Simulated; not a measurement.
# Ni2ZnCdAl4C3, r2SCAN: a self-consistent calculation at fixed positions

Program: an electronic-structure code (development build), plane waves with its own PAW datasets. The cell is a stack of two films. It was generated, and needn't be a real material.

## Input

Lengths are in Å, energies in eV and positions fractional. Keys for the starting density, mixing and convergence are left out.

```yaml
crystal:
  lattice:
    - [3.030192, -0.000259, 0.000389]
    - [-0.828251, 2.790432, -0.003771]
    - [0.00209, -0.021227, 16.208019]
  atoms:
    - { symbol: Ni, position: [0.053619, 0.065708, 0.1291] }
    - { symbol: Ni, position: [0.017841, 0.067043, 0.332978] }
    - { symbol: Zn, position: [0.514957, 0.565567, 0.040443] }
    - { symbol: Cd, position: [0.521896, 0.574312, 0.231171] }
    - { symbol: Al, position: [0.509166, 0.515929, 0.59767] }
    - { symbol: C, position: [0.483951, 0.513851, 0.728007] }
    - { symbol: Al, position: [0.182071, 0.85118, 0.757194] }
    - { symbol: Al, position: [0.836312, 0.18179, 0.4694] }
    - { symbol: C, position: [0.165056, 0.864439, 0.902083] }
    - { symbol: C, position: [0.16448, 0.860779, 0.537592] }
    - { symbol: Al, position: [0.484687, 0.511436, 0.880919] }
kpoints:
  mp_grid: { grid: [6, 6, 2], shift: [0.0, 0.5, 0.5] }
magnetization:
  spin_polarized: false
scf:
  occupations: { method: gaussian, width: 0.2013 }
  lower_state_search: "off"
hamiltonian:
  pseudopotentials: { kind: paw }
  xc: r2scan
basis:
  ecutwfc: 500
```

## Result

- Free energy: -26193.9620 eV per cell, -2381.2693 eV per atom (its zero depends on the PAW datasets)
- Energy extrapolated to zero smearing: -26193.9191 eV per cell
- Valence electrons: 92
- k-points at the start of the run: 36
- Spin: not polarised

Electrons near each atom are the smooth valence density's integral over a sphere (radii in Å: Ni 1.38, Zn 1.40, Cd 1.40, Al 1.40, C 1.06). The spheres may overlap, only waves up to 11 Å⁻¹ are summed, and the values aren't ionic charges.

| Atom | Electrons |
|---|---|
| Ni 1 | 17.80 |
| Ni 2 | 17.59 |
| Zn 3 | 11.30 |
| Cd 4 | 19.13 |
| Al 5 | 2.74 |
| C 6 | 4.18 |
| Al 7 | 3.61 |
| Al 8 | 2.59 |
| C 9 | 4.09 |
| C 10 | 4.09 |
| Al 11 | 3.62 |

Long-wave Fourier components of the smooth valence density, as its integral over the cell times exp(-iG·r), in electrons:

| h k l | d, Å | Re | Im |
|---|---|---|---|
| 0 0 1 | 16.208 | 13.1 | -37.9 |
| 0 0 2 | 8.104 | -16.2 | -10.1 |
| 0 0 3 | 5.403 | 0.96 | 1.25 |
| 0 0 4 | 4.052 | -1.67 | -11.6 |
| 0 0 5 | 3.242 | -11.2 | 8.06 |
| 1 0 0 | 2.905 | 4.34 | -8.09 |
| 1 0 -1 | 2.860 | -7.44 | 6.19 |
| 1 0 1 | 2.859 | -7.40 | -8.99 |
| 0 1 0 | 2.790 | 5.59 | 2.21 |
| 0 1 -1 | 2.751 | -2.09 | 10.0 |
| 0 1 1 | 2.749 | -10.2 | -4.50 |
| 1 0 -2 | 2.735 | 3.09 | -8.67 |
| 1 0 2 | 2.734 | 0.26 | 5.20 |
| 0 0 6 | 2.701 | 1.97 | -8.33 |

This state isn't known to be the ground state.
